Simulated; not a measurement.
# Pb4As2O6Cl4F, a composed functional: a self-consistent calculation at fixed positions

Program: an electronic-structure code (development build), plane waves with its own PAW datasets. The cell is a crystal's, with a point defect. It was generated, and needn't be a real material.

## Input

Lengths are in Å, energies in eV and positions fractional. Keys for the starting density, mixing and convergence are left out.

```yaml
crystal:
  lattice:
    - [6.637889, 0.134321, -0.157624]
    - [0.115776, 5.665717, -0.097442]
    - [-0.34439, -0.166229, 9.360899]
  atoms:
    - { symbol: Pb, position: [0.294205, 0.248606, 0.451991] }
    - { symbol: Pb, position: [0.665288, 0.726772, 0.567702] }
    - { symbol: Pb, position: [0.539853, 0.26158, 0.834263] }
    - { symbol: Pb, position: [0.46315, 0.745845, 0.154228] }
    - { symbol: As, position: [0.786756, 0.289991, 0.305987] }
    - { symbol: As, position: [0.230668, 0.715095, 0.674508] }
    - { symbol: O, position: [0.736377, 0.284, 0.125452] }
    - { symbol: O, position: [0.272348, 0.764011, 0.882611] }
    - { symbol: O, position: [0.628263, 0.999074, 0.359309] }
    - { symbol: O, position: [0.364211, 0.502306, 0.646235] }
    - { symbol: O, position: [0.40976, 0.000905, 0.622108] }
    - { symbol: O, position: [0.585826, 0.492189, 0.348782] }
    - { symbol: Cl, position: [0.244724, 0.208241, 0.071946] }
    - { symbol: Cl, position: [0.772657, 0.739221, 0.916529] }
    - { symbol: Cl, position: [0.857849, 0.232165, 0.65722] }
    - { symbol: Cl, position: [0.099026, 0.762801, 0.311909] }
    - { symbol: F, position: [0.977968, 0.143376, 0.934773] }
kpoints:
  mp_grid: { grid: [3, 3, 2], shift: [0.0, 0.5, 0.0] }
magnetization:
  spin_polarized: false
scf:
  occupations: { method: methfessel_paxton, width: 0.0327 }
  lower_state_search: "off"
hamiltonian:
  pseudopotentials: { kind: paw }
  xc: { exchange: slater, correlation: pbe }
basis:
  ecutwfc: 420
```

## Result

- Free energy: -63659.9861 eV per cell, -3744.7051 eV per atom (its zero depends on the PAW datasets)
- Energy extrapolated to zero smearing: -63659.9863 eV per cell
- Valence electrons: 157
- k-points at the start of the run: 10
- Spin: not polarised

Electrons near each atom are the smooth valence density's integral over a sphere (radii in Å: Pb 1.40, As 1.40, O 0.95, Cl 1.28, F 0.96). The spheres may overlap, only waves up to 11 Å⁻¹ are summed, and the values aren't ionic charges.

| Atom | Electrons |
|---|---|
| Pb 1 | 11.86 |
| Pb 2 | 11.85 |
| Pb 3 | 11.73 |
| Pb 4 | 11.71 |
| As 5 | 14.95 |
| As 6 | 15.56 |
| O 7 | 5.55 |
| O 8 | 5.36 |
| O 9 | 5.42 |
| O 10 | 6.02 |
| O 11 | 5.53 |
| O 12 | 5.62 |
| Cl 13 | 5.91 |
| Cl 14 | 5.97 |
| Cl 15 | 6.06 |
| Cl 16 | 6.04 |
| F 17 | 6.43 |

Long-wave Fourier components of the smooth valence density, as its integral over the cell times exp(-iG·r), in electrons:

| h k l | d, Å | Re | Im |
|---|---|---|---|
| 0 0 1 | 9.346 | -16.1 | 3.03 |
| 1 0 0 | 6.624 | -29.6 | 0.71 |
| 0 1 0 | 5.660 | -2.96 | -4.83 |
| 1 0 -1 | 5.562 | -9.62 | 3.74 |
| 1 0 1 | 5.259 | 25.1 | 1.67 |
| 0 1 -1 | 4.914 | 18.5 | -4.54 |
| 0 1 1 | 4.771 | -7.20 | -2.26 |
| 0 0 2 | 4.673 | -8.97 | -0.64 |
| 1 1 0 | 4.388 | 22.7 | -9.01 |
| 1 -1 0 | 4.222 | -12.7 | 4.92 |
| 1 1 -1 | 4.076 | 24.3 | -5.66 |
| 1 0 -2 | 3.930 | 17.5 | -12.5 |
| 1 1 1 | 3.876 | -3.48 | -4.14 |
| 1 -1 -1 | 3.867 | -3.63 | -1.36 |

This state isn't known to be the ground state.
